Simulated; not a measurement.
# Nb2Cu4Se8K2, a composed functional: a self-consistent calculation at fixed positions

Program: an electronic-structure code (development build), plane waves with its own PAW datasets. The cell is strained, with displaced atoms. It was generated, and needn't be a real material.

## Input

Lengths are in Å, energies in eV and positions fractional. Keys for the starting density, mixing and convergence are left out.

```yaml
crystal:
  lattice:
    - [-7.478665, 0.01071, -0.003837]
    - [0.002843, -0.00486, 5.536516]
    - [-0.011741, 9.168221, 2.760196]
  atoms:
    - { symbol: Nb, position: [0.751099, 0.390816, 0.22103] }
    - { symbol: Nb, position: [0.252729, 0.607567, 0.78435] }
    - { symbol: Cu, position: [0.997148, 0.469491, 0.004423] }
    - { symbol: Cu, position: [0.497777, 0.474875, 0.004127] }
    - { symbol: Se, position: [0.748065, 0.744414, 0.010436] }
    - { symbol: Se, position: [0.254069, 0.761972, 0.985554] }
    - { symbol: K, position: [0.746139, 0.933135, 0.636293] }
    - { symbol: K, position: [0.248937, 0.567492, 0.371128] }
    - { symbol: Se, position: [0.749604, 0.541855, 0.423706] }
    - { symbol: Se, position: [0.251782, 0.964274, 0.574934] }
    - { symbol: Cu, position: [0.757498, 0.890278, 0.211021] }
    - { symbol: Cu, position: [0.25075, 0.109149, 0.782035] }
    - { symbol: Se, position: [0.010908, 0.150103, 0.21449] }
    - { symbol: Se, position: [0.989801, 0.350209, 0.783739] }
    - { symbol: Se, position: [0.498396, 0.141453, 0.224159] }
    - { symbol: Se, position: [0.505813, 0.365455, 0.782181] }
kpoints:
  mp_grid: { grid: [3, 4, 2], shift: [0.0, 0.0, 0.0] }
magnetization:
  spin_polarized: false
scf:
  occupations: { method: gaussian, width: 0.1229 }
  lower_state_search: "off"
hamiltonian:
  pseudopotentials: { kind: paw }
  xc: { exchange: r2scan, correlation: pbe }
basis:
  ecutwfc: 500
```

## Result

- Free energy: -82568.1522 eV per cell, -5160.5095 eV per atom (its zero depends on the PAW datasets)
- Energy extrapolated to zero smearing: -82568.1522 eV per cell
- Valence electrons: 248
- k-points at the start of the run: 14
- Spin: not polarised

Electrons near each atom are the smooth valence density's integral over a sphere (radii in Å: Nb 1.40, Cu 1.40, Se 1.40, K 1.40). The spheres may overlap, only waves up to 11 Å⁻¹ are summed, and the values aren't ionic charges.

| Atom | Electrons |
|---|---|
| Nb 1 | 11.78 |
| Nb 2 | 11.74 |
| Cu 3 | 18.89 |
| Cu 4 | 18.86 |
| Se 5 | 15.39 |
| Se 6 | 15.41 |
| K 7 | 7.79 |
| K 8 | 7.80 |
| Se 9 | 15.28 |
| Se 10 | 15.25 |
| Cu 11 | 18.91 |
| Cu 12 | 18.94 |
| Se 13 | 15.34 |
| Se 14 | 15.24 |
| Se 15 | 15.32 |
| Se 16 | 15.33 |

Long-wave Fourier components of the smooth valence density, as its integral over the cell times exp(-iG·r), in electrons:

| h k l | d, Å | Re | Im |
|---|---|---|---|
| 0 0 1 | 9.171 | 53.9 | -0.44 |
| 1 0 0 | 7.479 | -0.29 | 0.39 |
| 1 0 1 | 5.804 | 57.8 | -0.38 |
| 1 0 -1 | 5.788 | -56.0 | 2.12 |
| 0 1 0 | 5.303 | -23.0 | -9.57 |
| 0 1 1 | 5.298 | -23.0 | -6.88 |
| 0 0 2 | 4.585 | -22.7 | -0.96 |
| 1 -1 0 | 4.330 | 10.5 | -14.8 |
| 1 -1 -1 | 4.323 | -6.90 | 17.3 |
| 1 1 1 | 4.323 | 10.8 | 15.7 |
| 1 1 0 | 4.322 | -8.88 | -18.6 |
| 0 1 -1 | 4.107 | -37.4 | 13.5 |
| 0 1 2 | 4.100 | -37.9 | 17.0 |
| 1 0 2 | 3.914 | 14.7 | -1.93 |

This state isn't known to be the ground state.
